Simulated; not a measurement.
# Y3Ag3Pt3, a composed functional: a self-consistent calculation at fixed positions

Program: an electronic-structure code (development build), plane waves with its own PAW datasets. The cell is a known structure type with other elements put in, at an estimated volume. It was generated, and needn't be a real material.

## Input

Lengths are in Å, energies in eV and positions fractional. Keys for the starting density, mixing and convergence are left out.

```yaml
crystal:
  lattice:
    - [3.826442, 6.627591, 0.0]
    - [-3.826442, 6.627591, 0.0]
    - [0.0, 0.0, 4.133616]
  atoms:
    - { symbol: "Y", position: [0.595, 0.405, 0.5] }
    - { symbol: "Y", position: [0.405, 0.0, 0.5] }
    - { symbol: "Y", position: [0.0, 0.595, 0.5] }
    - { symbol: Ag, position: [0.3333, 0.3334, 0.0] }
    - { symbol: Ag, position: [0.6667, 0.6666, 0.0] }
    - { symbol: Ag, position: [0.0, 0.0, 0.5] }
    - { symbol: Pt, position: [0.25, 0.75, 0.0] }
    - { symbol: Pt, position: [0.75, 0.0, 0.0] }
    - { symbol: Pt, position: [0.0, 0.25, 0.0] }
kpoints:
  mp_grid: { grid: [2, 2, 3], shift: [0, 0, 0] }
magnetization:
  spin_polarized: false
scf:
  occupations: { method: fermi_dirac }
hamiltonian:
  pseudopotentials: { kind: paw }
  xc: { exchange: pbesol, correlation: pbesol, exx: { coeff: 0.175 } }
basis:
  ecutwfc: 420
```

## Result

The hybrid ran on the mesh above. Its free energy and density were then corrected to a 3×3×4 mesh, by adding the change that a PBEsol run showed between the two meshes.

- Free energy: -71269.7077 eV per cell, -7918.8564 eV per atom (its zero depends on the PAW datasets)
- Valence electrons: 144
- k-points at the start of the run: 6
- Spin: not polarised

Electrons near each atom are the smooth valence density's integral over a sphere (radii in Å: Y 1.40, Ag 1.40, Pt 1.40). The spheres may overlap, only waves up to 11 Å⁻¹ are summed, and the values aren't ionic charges.

| Atom | Electrons |
|---|---|
| Y 1 | 8.63 |
| Y 2 | 8.63 |
| Y 3 | 8.63 |
| Ag 4 | 18.16 |
| Ag 5 | 18.16 |
| Ag 6 | 18.18 |
| Pt 7 | 16.80 |
| Pt 8 | 16.80 |
| Pt 9 | 16.80 |

Long-wave Fourier components of the smooth valence density, as its integral over the cell times exp(-iG·r), in electrons:

| h k l | d, Å | Re | Im |
|---|---|---|---|
| 0 1 0 | 6.628 | 10.2 | 0.00 |
| 1 0 0 | 6.628 | 10.3 | 0.00 |
| 1 1 0 | 6.628 | 10.3 | 0.00 |
| 0 0 1 | 4.134 | 35.5 | 0.00 |
| 1 2 0 | 3.826 | 22.3 | 13.0 |
| 1 -1 0 | 3.826 | 22.3 | 13.0 |
| 2 1 0 | 3.826 | 22.3 | -13.0 |
| 0 1 1 | 3.507 | -11.7 | 0.00 |
| 0 1 -1 | 3.507 | -11.7 | 0.00 |
| 1 0 1 | 3.507 | -11.7 | 0.00 |
| 1 0 -1 | 3.507 | -11.7 | 0.00 |
| 1 1 1 | 3.507 | -11.7 | 0.00 |
| 1 1 -1 | 3.507 | -11.7 | 0.00 |
| 0 2 0 | 3.314 | -1.88 | 0.00 |

This state isn't known to be the ground state.
